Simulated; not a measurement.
# Sr2I2F2, r2SCAN: a self-consistent calculation at fixed positions

Program: an electronic-structure code (development build), plane waves with its own PAW datasets. The cell is a known structure type with other elements put in, at an estimated volume. It was generated, and needn't be a real material.

## Input

Lengths are in Å, energies in eV and positions fractional. Keys for the starting density, mixing and convergence are left out.

```yaml
crystal:
  lattice:
    - [4.526796, 0.0, 0.0]
    - [0.0, 4.526796, 0.0]
    - [0.0, 0.0, 7.744382]
  atoms:
    - { symbol: Sr, position: [0.25, 0.25, 0.1704] }
    - { symbol: Sr, position: [0.75, 0.75, 0.8296] }
    - { symbol: I, position: [0.25, 0.25, 0.6522] }
    - { symbol: I, position: [0.75, 0.75, 0.3478] }
    - { symbol: F, position: [0.75, 0.25, 0.0] }
    - { symbol: F, position: [0.25, 0.75, 0.0] }
kpoints:
  mp_grid: { grid: [4, 4, 3], shift: [0.5, 0.5, 0.5] }
magnetization:
  spin_polarized: false
scf:
  occupations: { method: fermi_dirac, width: 0.1208 }
  lower_state_search: "off"
hamiltonian:
  pseudopotentials: { kind: paw }
  xc: r2scan
basis:
  ecutwfc: 500
```

## Result

- Free energy: -23798.6110 eV per cell, -3966.4352 eV per atom (its zero depends on the PAW datasets)
- Energy extrapolated to zero smearing: -23798.6110 eV per cell
- Valence electrons: 68
- k-points at the start of the run: 6
- Spin: not polarised

Electrons near each atom are the smooth valence density's integral over a sphere (radii in Å: Sr 1.40, I 1.40, F 0.96). The spheres may overlap, only waves up to 11 Å⁻¹ are summed, and the values aren't ionic charges.

| Atom | Electrons |
|---|---|
| Sr 1 | 7.93 |
| Sr 2 | 7.93 |
| I 3 | 15.17 |
| I 4 | 15.17 |
| F 5 | 6.73 |
| F 6 | 6.73 |

Long-wave Fourier components of the smooth valence density, as its integral over the cell times exp(-iG·r), in electrons:

| h k l | d, Å | Re | Im |
|---|---|---|---|
| 0 0 1 | 7.744 | 3.81 | 0.00 |
| 0 1 1 | 3.908 | 9.73 | 0.00 |
| 0 1 -1 | 3.908 | -9.73 | 0.00 |
| 1 0 1 | 3.908 | 9.73 | 0.00 |
| 1 0 -1 | 3.908 | -9.73 | 0.00 |
| 0 0 2 | 3.872 | -2.30 | 0.00 |
| 1 1 0 | 3.201 | -19.8 | 0.00 |
| 1 -1 0 | 3.201 | 19.8 | 0.00 |
| 1 1 1 | 2.958 | 18.2 | 0.00 |
| 1 1 -1 | 2.958 | 18.2 | 0.00 |
| 1 -1 1 | 2.958 | -18.2 | 0.00 |
| 1 -1 -1 | 2.958 | -18.2 | 0.00 |
| 0 1 2 | 2.942 | -26.4 | 0.00 |
| 0 1 -2 | 2.942 | 26.4 | 0.00 |

This state isn't known to be the ground state.
